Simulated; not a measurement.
# Ag2Rh4O8, PBE +U: a self-consistent calculation at fixed positions

Program: an electronic-structure code (development build), plane waves with its own PAW datasets. The cell is a known structure type with other elements put in, then strained and with its atoms displaced. It was generated, and needn't be a real material.

## Input

Lengths are in Å, energies in eV and positions fractional. Keys for the starting density, mixing and convergence are left out.

```yaml
crystal:
  lattice:
    - [-0.030638, 4.036417, 4.050738]
    - [4.075614, -0.139164, 4.159264]
    - [4.036252, 4.105582, -0.099803]
  atoms:
    - { symbol: Ag, position: [0.026215, 0.996708, 0.031349] }
    - { symbol: Ag, position: [0.226547, 0.23139, 0.254509] }
    - { symbol: Rh, position: [0.61636, 0.595945, 0.64174], spin: 1.0 }
    - { symbol: Rh, position: [0.140852, 0.654948, 0.567604], spin: 1.0 }
    - { symbol: Rh, position: [0.597212, 0.666705, 0.124975], spin: -1.0 }
    - { symbol: Rh, position: [0.638223, 0.104413, 0.628583], spin: -1.0 }
    - { symbol: O, position: [0.386778, 0.391995, 0.429876] }
    - { symbol: O, position: [0.431753, 0.846613, 0.84286] }
    - { symbol: O, position: [0.395395, 0.419796, 0.786202] }
    - { symbol: O, position: [0.837212, 0.434379, 0.89767] }
    - { symbol: O, position: [0.82862, 0.401131, 0.364421] }
    - { symbol: O, position: [0.829604, 0.873011, 0.848246] }
    - { symbol: O, position: [0.409309, 0.800151, 0.38151] }
    - { symbol: O, position: [0.84834, 0.865376, 0.402091] }
kpoints:
  mp_grid: { grid: [4, 4, 4], shift: [0.5, 0.0, 0.0] }
magnetization:
  spin_polarized: true
scf:
  occupations: { method: cold, width: 0.0247 }
hamiltonian:
  pseudopotentials: { kind: paw }
  xc: pbe
  hubbard:
    sites: [{ species: Rh, l: d, u: 3.59, j: 0.92 }]
    projectors: all-electron-ortho-atomic
basis:
  ecutwfc: 420
```

## Result

- Free energy: -45299.8139 eV per cell, -3235.7010 eV per atom (its zero depends on the PAW datasets)
- Energy extrapolated to zero smearing: -45299.8139 eV per cell
- Valence electrons: 154
- k-points at the start of the run: 32
- Spin: collinear, with every site's spin moment under 0.01 μB

Electrons near each atom are the smooth valence density's integral over a sphere (radii in Å: Ag 1.40, Rh 1.40, O 0.95). The spheres may overlap, only waves up to 11 Å⁻¹ are summed, and the values aren't ionic charges.

| Atom | Electrons |
|---|---|
| Ag 1 | 18.78 |
| Ag 2 | 18.44 |
| Rh 3 | 18.08 |
| Rh 4 | 18.13 |
| Rh 5 | 18.49 |
| Rh 6 | 17.89 |
| O 7 | 5.98 |
| O 8 | 5.96 |
| O 9 | 6.02 |
| O 10 | 5.78 |
| O 11 | 5.88 |
| O 12 | 5.97 |
| O 13 | 6.28 |
| O 14 | 5.94 |

Long-wave Fourier components of the smooth valence density, as its integral over the cell times exp(-iG·r), in electrons:

| h k l | d, Å | Re | Im |
|---|---|---|---|
| 0 1 0 | 4.868 | -3.52 | 13.4 |
| 0 0 1 | 4.806 | -11.0 | 1.86 |
| 1 0 0 | 4.703 | -10.2 | 5.08 |
| 1 1 1 | 4.656 | -15.7 | -14.4 |
| 1 1 0 | 4.151 | 5.99 | -6.79 |
| 1 0 1 | 4.136 | -4.74 | -8.01 |
| 0 1 1 | 4.071 | 5.28 | -3.89 |
| 0 1 -1 | 3.006 | 25.3 | 3.57 |
| 1 -1 0 | 2.926 | 26.3 | 5.39 |
| 1 2 1 | 2.909 | 26.1 | -7.72 |
| 1 0 -1 | 2.904 | 27.1 | 11.5 |
| 1 1 2 | 2.877 | 24.1 | 0.65 |
| 2 1 1 | 2.859 | 24.5 | -2.86 |
| 1 -1 1 | 2.539 | 22.8 | -19.5 |

This state isn't known to be the ground state.
